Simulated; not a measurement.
# Al4P4, Hartree-Fock: a self-consistent calculation at fixed positions

Program: an electronic-structure code (development build), plane waves with its own PAW datasets. The cell is a known structure type with other elements put in, at an estimated volume. It was generated, and needn't be a real material.

## Input

Lengths are in Å, energies in eV and positions fractional. Keys for the starting density, mixing and convergence are left out.

```yaml
crystal:
  lattice:
    - [5.410423, 0.0, 0.0]
    - [0.0, 3.361453, 0.0]
    - [0.0, 0.0, 6.009065]
  atoms:
    - { symbol: Al, position: [0.015, 0.25, 0.2] }
    - { symbol: Al, position: [0.485, 0.75, 0.7] }
    - { symbol: Al, position: [0.515, 0.25, 0.3] }
    - { symbol: Al, position: [0.985, 0.75, 0.8] }
    - { symbol: P, position: [0.2, 0.25, 0.57] }
    - { symbol: P, position: [0.3, 0.75, 0.07] }
    - { symbol: P, position: [0.7, 0.25, 0.93] }
    - { symbol: P, position: [0.8, 0.75, 0.43] }
kpoints:
  mp_grid: { grid: [2, 4, 2], shift: [0, 0, 0] }
magnetization:
  spin_polarized: false
scf:
  occupations: { method: gaussian, width: 0.0562 }
hamiltonian:
  pseudopotentials: { kind: paw }
  xc: hf
basis:
  ecutwfc: 420
```

## Result

The hybrid ran on the mesh above. Its free energy and density were then corrected to a 4×5×3 mesh, by adding the change that a PBE run showed between the two meshes.

- Free energy: -5073.0156 eV per cell, -634.1270 eV per atom (its zero depends on the PAW datasets)
- Valence electrons: 32
- k-points at the start of the run: 12
- Spin: not polarised

Electrons near each atom are the smooth valence density's integral over a sphere (radii in Å: Al 1.40, P 1.39). The spheres may overlap, only waves up to 11 Å⁻¹ are summed, and the values aren't ionic charges.

| Atom | Electrons |
|---|---|
| Al 1 | 2.57 |
| Al 2 | 2.57 |
| Al 3 | 2.57 |
| Al 4 | 2.57 |
| P 5 | 5.15 |
| P 6 | 5.15 |
| P 7 | 5.15 |
| P 8 | 5.15 |

Long-wave Fourier components of the smooth valence density, as its integral over the cell times exp(-iG·r), in electrons:

| h k l | d, Å | Re | Im |
|---|---|---|---|
| 1 0 1 | 4.021 | -1.83 | 0.00 |
| 1 0 -1 | 4.021 | -1.83 | 0.00 |
| 0 0 2 | 3.005 | 3.27 | 0.00 |
| 0 1 1 | 2.934 | 1.37 | 0.00 |
| 0 1 -1 | 2.934 | -1.37 | 0.00 |
| 2 0 0 | 2.705 | -4.26 | 0.00 |
| 1 0 2 | 2.627 | -4.29 | 0.00 |
| 1 0 -2 | 2.627 | 4.29 | 0.00 |
| 1 1 1 | 2.579 | 4.44 | 0.00 |
| 1 1 -1 | 2.579 | 4.44 | 0.00 |
| 1 -1 1 | 2.579 | -4.44 | 0.00 |
| 1 -1 -1 | 2.579 | -4.44 | 0.00 |
| 2 0 1 | 2.467 | 0.84 | 0.00 |
| 2 0 -1 | 2.467 | -0.84 | 0.00 |

This state isn't known to be the ground state.
